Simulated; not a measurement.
# In5RhTm, r2SCAN +U: a self-consistent calculation at fixed positions

Program: an electronic-structure code (development build), plane waves with its own PAW datasets. The cell is a known structure type with other elements put in, then strained and with its atoms displaced. It was generated, and needn't be a real material.

## Input

Lengths are in Å, energies in eV and positions fractional. Keys for the starting density, mixing and convergence are left out.

```yaml
crystal:
  lattice:
    - [4.601001, 0.034748, -0.033075]
    - [0.034748, 4.611693, -0.028018]
    - [-0.052998, -0.044894, 7.467937]
  atoms:
    - { symbol: In, position: [0.491321, 0.531178, 0.006638] }
    - { symbol: Rh, position: [0.961337, 0.011291, 0.489602] }
    - { symbol: In, position: [0.48927, 0.99254, 0.275867] }
    - { symbol: In, position: [0.994058, 0.464655, 0.318416] }
    - { symbol: In, position: [0.502177, 0.990928, 0.705406] }
    - { symbol: In, position: [0.027199, 0.454511, 0.704764] }
    - { symbol: Tm, position: [0.020449, 0.967294, 0.004162] }
kpoints:
  mp_grid: { grid: [4, 4, 3], shift: [0.5, 0.0, 0.0] }
magnetization:
  spin_polarized: false
scf:
  occupations: { method: fermi_dirac }
hamiltonian:
  pseudopotentials: { kind: paw }
  xc: r2scan
  hubbard:
    projectors: all-electron-ortho-atomic
    sites: [{ species: Rh, l: d, u_eff: 2.01 }]
basis:
  ecutwfc: 500
```

## Result

- Free energy: -47398.0239 eV per cell, -6771.1463 eV per atom (its zero depends on the PAW datasets)
- Energy extrapolated to zero smearing: -47397.8585 eV per cell
- Valence electrons: 105
- k-points at the start of the run: 24
- Spin: not polarised

Electrons near each atom are the smooth valence density's integral over a sphere (radii in Å: In 1.40, Rh 1.40, Tm 1.40). The spheres may overlap, only waves up to 11 Å⁻¹ are summed, and the values aren't ionic charges.

| Atom | Electrons |
|---|---|
| In 1 | 11.53 |
| Rh 2 | 16.47 |
| In 3 | 11.56 |
| In 4 | 11.58 |
| In 5 | 11.50 |
| In 6 | 11.53 |
| Tm 7 | 20.95 |

Eigenvalues of the Hubbard occupation matrices (for one spin):

- Rh 2 4d: 0.83 0.83 0.84 0.91 0.91

Long-wave Fourier components of the smooth valence density, as its integral over the cell times exp(-iG·r), in electrons:

| h k l | d, Å | Re | Im |
|---|---|---|---|
| 0 0 1 | 7.467 | 3.99 | -1.79 |
| 0 1 0 | 4.611 | 23.5 | 0.88 |
| 1 0 0 | 4.600 | 22.3 | -1.50 |
| 0 1 -1 | 3.944 | -2.92 | 9.31 |
| 1 0 -1 | 3.942 | -7.55 | -5.29 |
| 0 1 1 | 3.902 | -1.52 | 6.26 |
| 1 0 1 | 3.892 | -5.09 | -5.95 |
| 0 0 2 | 3.733 | 9.70 | 0.05 |
| 1 1 0 | 3.281 | 3.75 | -2.23 |
| 1 -1 0 | 3.233 | 2.90 | 5.56 |
| 1 1 -1 | 3.025 | 22.5 | 1.43 |
| 1 1 1 | 2.984 | 19.5 | -2.24 |
| 1 -1 -1 | 2.968 | 22.5 | -7.34 |
| 1 -1 1 | 2.965 | 17.6 | -9.14 |

This state isn't known to be the ground state.
